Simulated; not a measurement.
# Bi2O6Al2, r2SCAN: a self-consistent calculation at fixed positions

Program: an electronic-structure code (development build), plane waves with its own PAW datasets. The cell is strained, with displaced atoms. It was generated, and needn't be a real material.

## Input

Lengths are in Å, energies in eV and positions fractional. Keys for the starting density, mixing and convergence are left out.

```yaml
crystal:
  lattice:
    - [2.599724, 4.628403, -0.021473]
    - [-2.740423, 4.709636, -0.026846]
    - [0.051363, -3.135849, 4.467701]
  atoms:
    - { symbol: Bi, position: [0.996093, 0.023354, 0.993495] }
    - { symbol: Bi, position: [0.426422, 0.502019, 0.476026] }
    - { symbol: O, position: [0.485101, 0.456511, 0.893511] }
    - { symbol: O, position: [0.965012, 0.456299, 0.846254] }
    - { symbol: O, position: [0.447638, 0.930048, 0.809684] }
    - { symbol: O, position: [0.399427, 0.943874, 0.336245] }
    - { symbol: O, position: [0.916046, 0.994998, 0.355554] }
    - { symbol: O, position: [0.968413, 0.480158, 0.406947] }
    - { symbol: Al, position: [0.234394, 0.254102, 0.716239] }
    - { symbol: Al, position: [0.694314, 0.750245, 0.174524] }
kpoints:
  mp_grid: { grid: [4, 4, 4], shift: [0.5, 0.0, 0.0] }
magnetization:
  spin_polarized: false
scf:
  occupations: { method: methfessel_paxton, width: 0.2457 }
  lower_state_search: "off"
hamiltonian:
  pseudopotentials: { kind: paw }
  xc: r2scan
basis:
  ecutwfc: 500
```

## Result

- Free energy: -29318.6936 eV per cell, -2931.8694 eV per atom (its zero depends on the PAW datasets)
- Energy extrapolated to zero smearing: -29318.6936 eV per cell
- Valence electrons: 72
- k-points at the start of the run: 32
- Spin: not polarised

Electrons near each atom are the smooth valence density's integral over a sphere (radii in Å: Bi 1.40, O 0.95, Al 1.40). The spheres may overlap, only waves up to 11 Å⁻¹ are summed, and the values aren't ionic charges.

| Atom | Electrons |
|---|---|
| Bi 1 | 12.75 |
| Bi 2 | 12.69 |
| O 3 | 5.87 |
| O 4 | 5.89 |
| O 5 | 5.86 |
| O 6 | 5.89 |
| O 7 | 5.78 |
| O 8 | 5.77 |
| Al 9 | 5.19 |
| Al 10 | 3.71 |

Long-wave Fourier components of the smooth valence density, as the integral over the cell of the density times exp(-iG·r), in electrons:

| h k l | d, Å | Re | Im |
|---|---|---|---|
| 0 0 1 | 4.451 | -0.89 | -0.05 |
| 0 1 0 | 4.420 | -0.54 | -0.72 |
| 1 1 -1 | 4.420 | 1.19 | -1.51 |
| 1 0 0 | 4.323 | 1.31 | -4.89 |
| 0 1 -1 | 3.853 | 9.55 | 3.86 |
| 1 1 0 | 3.807 | 9.58 | -4.61 |
| 1 0 -1 | 3.780 | 8.30 | 7.83 |
| 1 1 -2 | 2.729 | 13.0 | 7.16 |
| 1 2 -1 | 2.724 | 5.44 | 2.20 |
| 0 1 1 | 2.712 | 10.2 | -7.62 |
| 1 0 1 | 2.692 | 7.48 | -1.32 |
| 1 -1 0 | 2.669 | 4.56 | 4.99 |
| 2 1 -1 | 2.654 | 4.69 | 2.02 |
| 1 2 -2 | 2.334 | -1.85 | -3.87 |

This state isn't known to be the ground state.
